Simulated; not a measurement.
# S8Pd2P2Na2, r2SCAN: a self-consistent calculation at fixed positions

Program: an electronic-structure code (development build), plane waves with its own PAW datasets. The cell is a slab in vacuum. It was generated, and needn't be a real material.

## Input

Lengths are in Å, energies in eV and positions fractional. Keys for the starting density, mixing and convergence are left out.

```yaml
crystal:
  lattice:
    - [7.358405, 0.0, 0.0]
    - [-3.685345, 7.16298, 0.0]
    - [0.0, 0.0, 15.375589]
  atoms:
    - { symbol: S, position: [0.864244, 0.91326, 0.23963] }
    - { symbol: S, position: [0.525572, 0.660864, 0.035529] }
    - { symbol: S, position: [0.237012, 0.085494, 0.368924] }
    - { symbol: S, position: [0.304977, 0.820002, 0.151609] }
    - { symbol: S, position: [0.014506, 0.594673, 0.330776] }
    - { symbol: S, position: [0.072734, 0.34375, 0.129962] }
    - { symbol: S, position: [0.547414, 0.246565, 0.041959] }
    - { symbol: S, position: [0.455914, 0.491519, 0.264958] }
    - { symbol: Pd, position: [0.159187, 0.220071, 0.253839] }
    - { symbol: Pd, position: [0.534422, 0.969015, 0.043867] }
    - { symbol: P, position: [0.98391, 0.846737, 0.348338] }
    - { symbol: P, position: [0.35225, 0.574177, 0.148796] }
    - { symbol: Na, position: [0.846895, 0.566958, 0.14357] }
    - { symbol: Na, position: [0.481952, 0.824328, 0.361059] }
kpoints:
  mp_grid: { grid: [3, 3, 1], shift: [0.5, 0.5, 0.0] }
magnetization:
  spin_polarized: false
scf:
  occupations: { method: fermi_dirac, width: 0.0398 }
  lower_state_search: "off"
hamiltonian:
  pseudopotentials: { kind: paw }
  xc: r2scan
basis:
  ecutwfc: 500
```

## Result

- Free energy: -25717.3588 eV per cell, -1836.9542 eV per atom (its zero depends on the PAW datasets)
- Energy extrapolated to zero smearing: -25717.3182 eV per cell
- Valence electrons: 112
- k-points at the start of the run: 5
- Spin: not polarised

Electrons near each atom are the smooth valence density's integral over a sphere (radii in Å: S 1.32, Pd 1.40, P 1.39, Na 1.40). The spheres may overlap, only waves up to 11 Å⁻¹ are summed, and the values aren't ionic charges.

| Atom | Electrons |
|---|---|
| S 1 | 5.41 |
| S 2 | 5.38 |
| S 3 | 5.54 |
| S 4 | 5.37 |
| S 5 | 5.23 |
| S 6 | 5.42 |
| S 7 | 5.20 |
| S 8 | 5.41 |
| Pd 9 | 17.49 |
| Pd 10 | 17.35 |
| P 11 | 5.07 |
| P 12 | 5.22 |
| Na 13 | 8.16 |
| Na 14 | 8.10 |

Long-wave Fourier components of the smooth valence density, as the integral over the cell of the density times exp(-iG·r), in electrons:

| h k l | d, Å | Re | Im |
|---|---|---|---|
| 0 0 1 | 15.376 | 28.3 | -76.5 |
| 0 0 2 | 7.688 | -14.9 | -13.0 |
| 0 1 0 | 7.163 | 10.1 | 4.88 |
| 1 -1 0 | 6.548 | 1.68 | 11.5 |
| 1 0 0 | 6.543 | -11.9 | -15.0 |
| 0 1 1 | 6.493 | 2.02 | -1.74 |
| 0 1 -1 | 6.493 | 1.34 | 0.82 |
| 1 -1 1 | 6.024 | -7.66 | -5.69 |
| 1 -1 -1 | 6.024 | -22.7 | 18.9 |
| 1 0 1 | 6.021 | -36.7 | 2.32 |
| 1 0 -1 | 6.021 | -3.72 | 14.0 |
| 0 1 2 | 5.241 | 8.17 | 17.4 |
| 0 1 -2 | 5.241 | 13.6 | 0.92 |
| 0 0 3 | 5.125 | 18.7 | -9.08 |

This state isn't known to be the ground state.
